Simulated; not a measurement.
# Ba2YO6Re, HSE06: a self-consistent calculation at fixed positions

Program: an electronic-structure code (development build), plane waves with its own PAW datasets. The cell matches entry 1525765 of the Crystallography Open Database, at 0.991 times its volume per atom.

## Input

Lengths are in Å, energies in eV and positions fractional. Keys for the starting density, mixing and convergence are left out.

```yaml
crystal:
  lattice:
    - [0.0, 4.124161, 4.124161]
    - [4.124161, 0.0, 4.124161]
    - [4.124161, 4.124161, 0.0]
  atoms:
    - { symbol: Ba, position: [0.25, 0.25, 0.25] }
    - { symbol: Ba, position: [0.75, 0.75, 0.75] }
    - { symbol: "Y", position: [0.5, 0.5, 0.5] }
    - { symbol: O, position: [0.75, 0.25, 0.25] }
    - { symbol: O, position: [0.25, 0.75, 0.25] }
    - { symbol: O, position: [0.25, 0.75, 0.75] }
    - { symbol: O, position: [0.75, 0.25, 0.75] }
    - { symbol: O, position: [0.25, 0.25, 0.75] }
    - { symbol: O, position: [0.75, 0.75, 0.25] }
    - { symbol: Re, position: [0.0, 0.0, 0.0] }
kpoints:
  mp_grid: { grid: [2, 2, 2], shift: [0, 0, 0] }
magnetization:
  spin_polarized: false
scf:
  occupations: { method: gaussian, width: 0.0745 }
hamiltonian:
  pseudopotentials: { kind: paw }
  xc: hse06
total_charge: -1
basis:
  ecutwfc: 420
```

## Result

The hybrid ran on the mesh above. Its free energy and density were then corrected to a 4×4×4 mesh, by adding the change that a PBE run showed between the two meshes.

- Free energy: -30028.4739 eV per cell, -3002.8474 eV per atom (its zero depends on the PAW datasets)
- Valence electrons: 83
- k-points at the start of the run: 3
- Spin: not polarised

Electrons near each atom are the smooth valence density's integral over a sphere (radii in Å: Ba 1.40, Y 1.40, O 0.95, Re 1.40). The spheres may overlap, only waves up to 11 Å⁻¹ are summed, and the values aren't ionic charges.

| Atom | Electrons |
|---|---|
| Ba 1 | 7.42 |
| Ba 2 | 7.42 |
| Y 3 | 9.95 |
| O 4 | 5.78 |
| O 5 | 5.78 |
| O 6 | 5.78 |
| O 7 | 5.78 |
| O 8 | 5.78 |
| O 9 | 5.78 |
| Re 10 | 13.94 |

Long-wave Fourier components of the smooth valence density, as its integral over the cell times exp(-iG·r), in electrons:

| h k l | d, Å | Re | Im |
|---|---|---|---|
| 0 0 1 | 4.762 | 3.49 | 0.00 |
| 0 1 0 | 4.762 | 3.49 | 0.00 |
| 1 0 0 | 4.762 | 3.49 | 0.00 |
| 1 1 1 | 4.762 | 3.49 | 0.00 |
| 0 1 1 | 4.124 | 17.4 | 0.00 |
| 1 0 1 | 4.124 | 17.4 | 0.00 |
| 1 1 0 | 4.124 | 17.4 | 0.00 |
| 0 1 -1 | 2.916 | 10.6 | 0.00 |
| 1 0 -1 | 2.916 | 10.6 | 0.00 |
| 1 1 2 | 2.916 | 10.6 | 0.00 |
| 1 2 1 | 2.916 | 10.6 | 0.00 |
| 1 -1 0 | 2.916 | 10.6 | 0.00 |
| 2 1 1 | 2.916 | 10.6 | 0.00 |
| 0 1 2 | 2.487 | 2.27 | 0.00 |

This state isn't known to be the ground state.
